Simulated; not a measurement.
# Al4I2La4, PBE: a self-consistent calculation at fixed positions

Program: an electronic-structure code (development build), plane waves with its own PAW datasets. The cell is strained, with displaced atoms. It was generated, and needn't be a real material.

## Input

Lengths are in Å, energies in eV and positions fractional. Keys for the starting density, mixing and convergence are left out.

```yaml
crystal:
  lattice:
    - [4.424615, -0.012939, 0.013992]
    - [-2.223513, 3.825554, -0.001863]
    - [0.056344, 0.023867, 17.273497]
  atoms:
    - { symbol: Al, position: [0.613491, 0.273604, 0.017763] }
    - { symbol: Al, position: [0.261819, 0.659821, 0.505177] }
    - { symbol: Al, position: [0.681748, 0.297483, 0.499882] }
    - { symbol: Al, position: [0.30775, 0.688573, 0.992379] }
    - { symbol: I, position: [0.34795, 0.713659, 0.234768] }
    - { symbol: I, position: [0.647699, 0.384219, 0.757899] }
    - { symbol: La, position: [0.976943, 0.91864, 0.115201] }
    - { symbol: La, position: [0.948096, 0.037546, 0.621809] }
    - { symbol: La, position: [0.960291, 0.915524, 0.402302] }
    - { symbol: La, position: [0.021254, 0.046064, 0.857902] }
kpoints:
  mp_grid: { grid: [5, 5, 1], shift: [0.0, 0.0, 0.0] }
magnetization:
  spin_polarized: false
scf:
  occupations: { method: fermi_dirac }
  lower_state_search: "off"
hamiltonian:
  pseudopotentials: { kind: paw }
  xc: pbe
basis:
  ecutwfc: 420
```

## Result

- Free energy: -42180.8937 eV per cell, -4218.0894 eV per atom (its zero depends on the PAW datasets)
- Energy extrapolated to zero smearing: -42180.7838 eV per cell
- Valence electrons: 90
- k-points at the start of the run: 13
- Spin: not polarised

Electrons near each atom are the smooth valence density's integral over a sphere (radii in Å: Al 1.40, I 1.40, La 1.40). The spheres may overlap, only waves up to 11 Å⁻¹ are summed, and the values aren't ionic charges.

| Atom | Electrons |
|---|---|
| Al 1 | 2.27 |
| Al 2 | 2.43 |
| Al 3 | 2.44 |
| Al 4 | 2.20 |
| I 5 | 15.15 |
| I 6 | 15.22 |
| La 7 | 8.29 |
| La 8 | 8.25 |
| La 9 | 8.30 |
| La 10 | 8.24 |

Long-wave Fourier components of the smooth valence density, as the integral over the cell of the density times exp(-iG·r), in electrons:

| h k l | d, Å | Re | Im |
|---|---|---|---|
| 0 0 1 | 17.273 | 0.68 | 2.44 |
| 0 0 2 | 8.637 | -18.2 | -2.63 |
| 0 0 3 | 5.758 | -10.8 | -5.40 |
| 0 0 4 | 4.318 | 6.60 | 1.07 |
| 1 -1 0 | 3.838 | 8.64 | -2.97 |
| 0 1 0 | 3.819 | 7.38 | 6.28 |
| 1 0 0 | 3.819 | 5.92 | 2.59 |
| 1 -1 1 | 3.750 | 14.8 | 6.32 |
| 1 -1 -1 | 3.744 | -16.5 | -9.67 |
| 1 0 1 | 3.734 | -20.7 | -1.91 |
| 0 1 1 | 3.731 | 23.5 | -3.80 |
| 0 1 -1 | 3.727 | -25.8 | 4.77 |
| 1 0 -1 | 3.723 | 15.9 | -4.00 |
| 1 -1 2 | 3.513 | 11.1 | 3.85 |

This state isn't known to be the ground state.
